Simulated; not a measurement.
# Gd3CsO, PBE: a self-consistent calculation at fixed positions

Program: an electronic-structure code (development build), plane waves with its own PAW datasets. The cell is a known structure type with other elements put in, at an estimated volume. It was generated, and needn't be a real material.

## Input

Lengths are in Å, energies in eV and positions fractional. Keys for the starting density, mixing and convergence are left out.

```yaml
crystal:
  lattice:
    - [5.077618, 0.0, 0.0]
    - [0.0, 5.077618, 0.0]
    - [0.0, 0.0, 5.077618]
  atoms:
    - { symbol: Gd, position: [0.5, 0.0, 0.0], spin: 7.0 }
    - { symbol: Gd, position: [0.0, 0.5, 0.0], spin: 7.0 }
    - { symbol: Gd, position: [0.0, 0.0, 0.5], spin: 7.0 }
    - { symbol: Cs, position: [0.5, 0.5, 0.5] }
    - { symbol: O, position: [0.0, 0.0, 0.0] }
kpoints:
  mp_grid: { grid: [4, 4, 4], shift: [0.0, 0.0, 0.0] }
magnetization:
  spin_polarized: true
scf:
  occupations: { method: cold, width: 0.0215 }
hamiltonian:
  pseudopotentials: { kind: paw }
  xc: pbe
basis:
  ecutwfc: 420
```

## Result

- Free energy: -34234.6914 eV per cell, -6846.9383 eV per atom (its zero depends on the PAW datasets)
- Energy extrapolated to zero smearing: -34234.6910 eV per cell
- Valence electrons: 69
- k-points at the start of the run: 10
- Spin: collinear
- Total spin moment of the cell: about 22.4 μB

Electrons near each atom are the smooth valence density's integral over a sphere (radii in Å: Gd 1.40, Cs 1.40, O 0.95). The spheres may overlap, only waves up to 11 Å⁻¹ are summed, and the values aren't ionic charges. The spin moments are the program's own, from other spheres that don't overlap.

| Atom | Electrons | Spin moment, μB |
|---|---|---|
| Gd 1 | 15.78 | 6.95 |
| Gd 2 | 15.78 | 6.95 |
| Gd 3 | 15.78 | 6.95 |
| Cs 4 | 6.78 | 0.08 |
| O 5 | 5.60 | 0.01 |

Long-wave Fourier components of the smooth valence density, as its integral over the cell times exp(-iG·r), in electrons:

| h k l | d, Å | Re | Im |
|---|---|---|---|
| 0 0 1 | 5.078 | 13.9 | 0.00 |
| 0 1 0 | 5.078 | 13.9 | 0.00 |
| 1 0 0 | 5.078 | 13.9 | 0.00 |
| 0 1 1 | 3.590 | -3.05 | 0.00 |
| 0 1 -1 | 3.590 | -3.05 | 0.00 |
| 1 0 1 | 3.590 | -3.05 | 0.00 |
| 1 0 -1 | 3.590 | -3.05 | 0.00 |
| 1 1 0 | 3.590 | -3.05 | 0.00 |
| 1 -1 0 | 3.590 | -3.05 | 0.00 |
| 1 1 1 | 2.932 | -28.8 | 0.00 |
| 1 1 -1 | 2.932 | -28.8 | 0.00 |
| 1 -1 1 | 2.932 | -28.8 | 0.00 |
| 1 -1 -1 | 2.932 | -28.8 | 0.00 |
| 0 0 2 | 2.539 | 32.6 | 0.00 |

This state isn't known to be the ground state.
